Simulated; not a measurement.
# LuSn3Pd, a composed functional: a self-consistent calculation at fixed positions

Program: an electronic-structure code (development build), plane waves with its own PAW datasets. The cell is a known structure type with other elements put in, then strained and with its atoms displaced. It was generated, and needn't be a real material.

## Input

Lengths are in Å, energies in eV and positions fractional. Keys for the starting density, mixing and convergence are left out.

```yaml
crystal:
  lattice:
    - [-0.050269, 4.958977, -0.03221]
    - [5.009253, -0.050269, -0.01669]
    - [2.500708, 2.4953, -6.304134]
  atoms:
    - { symbol: Lu, position: [0.587938, 0.596264, 0.768983] }
    - { symbol: Sn, position: [0.752885, 0.263492, 0.480907] }
    - { symbol: Sn, position: [0.369794, 0.818718, 0.396216] }
    - { symbol: Pd, position: [0.053873, 0.984158, 0.00459], spin: 1.0 }
    - { symbol: Sn, position: [0.364931, 0.325101, 0.223069] }
kpoints:
  mp_grid: { grid: [2, 2, 2], shift: [0, 0, 0] }
magnetization:
  spin_polarized: true
scf:
  occupations: { method: fermi_dirac, width: 0.0176 }
hamiltonian:
  pseudopotentials: { kind: paw }
  xc: { preset: r2scan0, exx: 0.286 }
basis:
  ecutwfc: 500
```

## Result

The hybrid ran on the mesh above. Its free energy and density were then corrected to a 4×4×3 mesh, by adding the change that an r2SCAN run showed between the two meshes.

- Free energy: -39835.5172 eV per cell, -7967.1034 eV per atom (its zero depends on the PAW datasets)
- Valence electrons: 85
- k-points at the start of the run: 8
- Spin: collinear, with every site's spin moment under 0.01 μB

Electrons near each atom are the smooth valence density's integral over a sphere (radii in Å: Lu 1.40, Sn 1.40, Pd 1.40). The spheres may overlap, only waves up to 11 Å⁻¹ are summed, and the values aren't ionic charges.

| Atom | Electrons |
|---|---|
| Lu 1 | 22.67 |
| Sn 2 | 12.21 |
| Sn 3 | 12.33 |
| Pd 4 | 17.04 |
| Sn 5 | 12.49 |

Long-wave Fourier components of the smooth valence density, as its integral over the cell times exp(-iG·r), in electrons:

| h k l | d, Å | Re | Im |
|---|---|---|---|
| 0 0 1 | 6.279 | -0.65 | 1.03 |
| 0 1 1 | 4.663 | -7.11 | -11.0 |
| 0 1 0 | 4.641 | -3.41 | 2.56 |
| 1 0 1 | 4.632 | -5.89 | -15.9 |
| 1 0 0 | 4.591 | -17.8 | 0.61 |
| 1 -1 0 | 3.560 | 21.6 | -4.64 |
| 1 1 1 | 3.488 | 21.1 | 11.3 |
| 0 1 2 | 3.223 | 20.0 | -6.96 |
| 1 0 2 | 3.219 | 29.7 | -8.19 |
| 0 1 -1 | 3.201 | 21.5 | 16.3 |
| 1 0 -1 | 3.178 | 31.6 | -1.46 |
| 0 0 2 | 3.140 | -2.15 | 10.5 |
| 1 -1 1 | 3.103 | 27.4 | 7.77 |
| 1 -1 -1 | 3.091 | 30.5 | -21.6 |

This state isn't known to be the ground state.
